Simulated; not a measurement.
# B2F4Sn4Ba2Te2, r2SCAN: a self-consistent calculation at fixed positions

Program: an electronic-structure code (development build), plane waves with its own PAW datasets. The cell is a stack of two films. It was generated, and needn't be a real material.

## Input

Lengths are in Å, energies in eV and positions fractional. Keys for the starting density, mixing and convergence are left out.

```yaml
crystal:
  lattice:
    - [5.504875, -0.00975, -0.017213]
    - [0.251729, 4.879283, 0.001381]
    - [-0.041285, 0.005849, 13.14857]
  atoms:
    - { symbol: B, position: [0.897136, 0.182695, 0.191395] }
    - { symbol: B, position: [0.167525, 0.828412, 0.300267] }
    - { symbol: F, position: [0.061157, 0.379753, 0.442633] }
    - { symbol: F, position: [0.668136, 0.732006, 0.254326] }
    - { symbol: F, position: [0.022364, 0.679159, 0.090282] }
    - { symbol: F, position: [0.397483, 0.389983, 0.271709] }
    - { symbol: Sn, position: [0.242006, 0.981151, 0.14626] }
    - { symbol: Sn, position: [0.914255, 0.012415, 0.363777] }
    - { symbol: Sn, position: [0.788323, 0.487663, 0.121743] }
    - { symbol: Sn, position: [0.334403, 0.571485, 0.408599] }
    - { symbol: Ba, position: [0.716536, 0.131356, 0.612029] }
    - { symbol: Ba, position: [0.226326, 0.618413, 0.865385] }
    - { symbol: Te, position: [0.221452, 0.62063, 0.632257] }
    - { symbol: Te, position: [0.71724, 0.17649, 0.856347] }
kpoints:
  mp_grid: { grid: [4, 4, 2], shift: [0.5, 0.0, 0.0] }
magnetization:
  spin_polarized: false
scf:
  occupations: { method: fermi_dirac }
  lower_state_search: "off"
hamiltonian:
  pseudopotentials: { kind: paw }
  xc: r2scan
basis:
  ecutwfc: 500
```

## Result

- Free energy: -53619.2683 eV per cell, -3829.9477 eV per atom (its zero depends on the PAW datasets)
- Energy extrapolated to zero smearing: -53619.1895 eV per cell
- Valence electrons: 142
- k-points at the start of the run: 16
- Spin: not polarised

Electrons near each atom are the smooth valence density's integral over a sphere (radii in Å: B 1.15, F 0.96, Sn 1.40, Ba 1.40, Te 1.40). The spheres may overlap, only waves up to 11 Å⁻¹ are summed, and the values aren't ionic charges.

| Atom | Electrons |
|---|---|
| B 1 | 3.03 |
| B 2 | 3.22 |
| F 3 | 6.84 |
| F 4 | 6.71 |
| F 5 | 6.99 |
| F 6 | 6.73 |
| Sn 7 | 12.41 |
| Sn 8 | 12.60 |
| Sn 9 | 13.35 |
| Sn 10 | 12.69 |
| Ba 11 | 7.33 |
| Ba 12 | 7.35 |
| Te 13 | 14.24 |
| Te 14 | 14.17 |

Long-wave Fourier components of the smooth valence density, as its integral over the cell times exp(-iG·r), in electrons:

| h k l | d, Å | Re | Im |
|---|---|---|---|
| 0 0 1 | 13.148 | -5.64 | -26.4 |
| 0 0 2 | 6.574 | -13.2 | -0.59 |
| 1 0 0 | 5.498 | 13.5 | -6.54 |
| 1 0 -1 | 5.084 | 2.18 | 22.9 |
| 1 0 1 | 5.061 | -2.45 | 9.10 |
| 0 1 0 | 4.880 | -13.8 | 4.82 |
| 0 1 1 | 4.576 | 14.6 | -2.41 |
| 0 1 -1 | 4.574 | -2.11 | -2.08 |
| 0 0 3 | 4.383 | -10.2 | -4.56 |
| 1 0 -2 | 4.231 | 16.0 | 0.64 |
| 1 0 2 | 4.205 | 2.58 | -9.85 |
| 0 1 2 | 3.920 | 6.39 | 5.47 |
| 0 1 -2 | 3.917 | -22.0 | -7.45 |
| 1 1 0 | 3.743 | 29.9 | 19.7 |

This state isn't known to be the ground state.
